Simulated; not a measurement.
# O8In4Nd2, r2SCAN: a self-consistent calculation at fixed positions

Program: an electronic-structure code (development build), plane waves with its own PAW datasets. The cell is a known structure type with other elements put in, at an estimated volume. It was generated, and needn't be a real material.

## Input

Lengths are in Å, energies in eV and positions fractional. Keys for the starting density, mixing and convergence are left out.

```yaml
crystal:
  lattice:
    - [6.065072, 0.0, 0.0]
    - [0.0, 4.10746, 0.0]
    - [-1.517185, 0.0, 7.551615]
  atoms:
    - { symbol: O, position: [0.6377, 0.25, 0.0746] }
    - { symbol: O, position: [0.3623, 0.75, 0.9254] }
    - { symbol: O, position: [0.1361, 0.25, 0.0713] }
    - { symbol: O, position: [0.8639, 0.75, 0.9287] }
    - { symbol: In, position: [0.3434, 0.25, 0.8882] }
    - { symbol: In, position: [0.6566, 0.75, 0.1118] }
    - { symbol: Nd, position: [0.7309, 0.25, 0.4273] }
    - { symbol: Nd, position: [0.2691, 0.75, 0.5727] }
    - { symbol: O, position: [0.5472, 0.25, 0.6968] }
    - { symbol: O, position: [0.4528, 0.75, 0.3032] }
    - { symbol: O, position: [0.0612, 0.25, 0.6934] }
    - { symbol: O, position: [0.9388, 0.75, 0.3066] }
    - { symbol: In, position: [0.8454, 0.25, 0.871] }
    - { symbol: In, position: [0.1546, 0.75, 0.129] }
kpoints:
  mp_grid: { grid: [3, 5, 3], shift: [0.5, 0.5, 0.5] }
magnetization:
  spin_polarized: false
scf:
  occupations: { method: fermi_dirac }
  lower_state_search: standard
hamiltonian:
  pseudopotentials: { kind: paw }
  xc: r2scan
basis:
  ecutwfc: 500
```

## Result

- Free energy: -41687.1746 eV per cell, -2977.6553 eV per atom (its zero depends on the PAW datasets)
- Energy extrapolated to zero smearing: -41686.8118 eV per cell
- Valence electrons: 128
- k-points at the start of the run: 15
- Spin: not polarised

Electrons near each atom are the smooth valence density's integral over a sphere (radii in Å: O 0.95, In 1.40, Nd 1.40). The spheres may overlap, only waves up to 11 Å⁻¹ are summed, and the values aren't ionic charges.

| Atom | Electrons |
|---|---|
| O 1 | 5.88 |
| O 2 | 5.88 |
| O 3 | 5.86 |
| O 4 | 5.86 |
| In 5 | 12.22 |
| In 6 | 12.22 |
| Nd 7 | 11.53 |
| Nd 8 | 11.53 |
| O 9 | 5.75 |
| O 10 | 5.75 |
| O 11 | 5.76 |
| O 12 | 5.76 |
| In 13 | 12.03 |
| In 14 | 12.03 |

Long-wave Fourier components of the smooth valence density, as its integral over the cell times exp(-iG·r), in electrons:

| h k l | d, Å | Re | Im |
|---|---|---|---|
| 0 0 1 | 7.552 | 25.0 | 0.00 |
| 1 0 0 | 5.946 | -2.65 | 0.00 |
| 1 0 -1 | 5.196 | -7.26 | 0.00 |
| 1 0 1 | 4.280 | 9.33 | 0.00 |
| 0 0 2 | 3.776 | 8.92 | 0.00 |
| 0 1 1 | 3.608 | 26.5 | 0.00 |
| 0 1 -1 | 3.608 | -26.5 | 0.00 |
| 1 0 -2 | 3.516 | 10.4 | 0.00 |
| 1 1 0 | 3.380 | 14.1 | 0.00 |
| 1 -1 0 | 3.380 | -14.1 | 0.00 |
| 1 1 -1 | 3.222 | -14.9 | 0.00 |
| 1 -1 -1 | 3.222 | 14.9 | 0.00 |
| 2 0 -1 | 2.973 | 13.8 | 0.00 |
| 2 0 0 | 2.973 | -12.7 | 0.00 |

This state isn't known to be the ground state.
